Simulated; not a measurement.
# Na2Au4, PBE: a self-consistent calculation at fixed positions

Program: an electronic-structure code (development build), plane waves with its own PAW datasets. The cell is strained, with displaced atoms. It was generated, and needn't be a real material.

## Input

Lengths are in Å, energies in eV and positions fractional. Keys for the starting density, mixing and convergence are left out.

```yaml
crystal:
  lattice:
    - [-0.005046, 3.754083, 3.761076]
    - [3.755729, -0.001715, 3.757745]
    - [3.751442, 3.746464, 0.002573]
  atoms:
    - { symbol: Na, position: [0.996751, 0.995466, 0.992638] }
    - { symbol: Na, position: [0.238003, 0.255735, 0.250436] }
    - { symbol: Au, position: [0.627426, 0.62112, 0.636181] }
    - { symbol: Au, position: [0.114792, 0.6342, 0.602788] }
    - { symbol: Au, position: [0.612749, 0.632702, 0.124509] }
    - { symbol: Au, position: [0.640511, 0.134723, 0.600966] }
kpoints:
  mp_grid: { grid: [4, 4, 4], shift: [0.5, 0.5, 0.5] }
magnetization:
  spin_polarized: false
scf:
  occupations: { method: fermi_dirac }
  lower_state_search: "off"
hamiltonian:
  pseudopotentials: { kind: paw }
  xc: pbe
basis:
  ecutwfc: 420
```

## Result

- Free energy: -55571.2066 eV per cell, -9261.8678 eV per atom (its zero depends on the PAW datasets)
- Energy extrapolated to zero smearing: -55571.1849 eV per cell
- Valence electrons: 94
- k-points at the start of the run: 32
- Spin: not polarised

Electrons near each atom are the smooth valence density's integral over a sphere (radii in Å: Na 1.40, Au 1.40). The spheres may overlap, only waves up to 11 Å⁻¹ are summed, and the values aren't ionic charges.

| Atom | Electrons |
|---|---|
| Na 1 | 8.41 |
| Na 2 | 8.41 |
| Au 3 | 18.14 |
| Au 4 | 18.13 |
| Au 5 | 18.13 |
| Au 6 | 18.12 |

Long-wave Fourier components of the smooth valence density, as its integral over the cell times exp(-iG·r), in electrons:

| h k l | d, Å | Re | Im |
|---|---|---|---|
| 1 0 0 | 4.342 | -11.9 | 14.7 |
| 0 1 0 | 4.337 | -13.6 | 14.0 |
| 1 1 1 | 4.334 | -11.3 | -15.1 |
| 0 0 1 | 4.330 | -15.6 | 11.3 |
| 1 1 0 | 3.758 | 2.63 | -0.11 |
| 0 1 1 | 3.756 | -0.13 | 0.80 |
| 1 0 1 | 3.751 | -4.34 | -0.32 |
| 1 -1 0 | 2.658 | 12.5 | 0.65 |
| 2 1 1 | 2.657 | 12.6 | 0.10 |
| 1 0 -1 | 2.657 | 12.2 | -1.64 |
| 1 2 1 | 2.656 | 12.5 | 2.61 |
| 0 1 -1 | 2.653 | 12.5 | 1.35 |
| 1 1 2 | 2.651 | 12.0 | 6.49 |
| 2 1 0 | 2.267 | 14.8 | 20.9 |

This state isn't known to be the ground state.
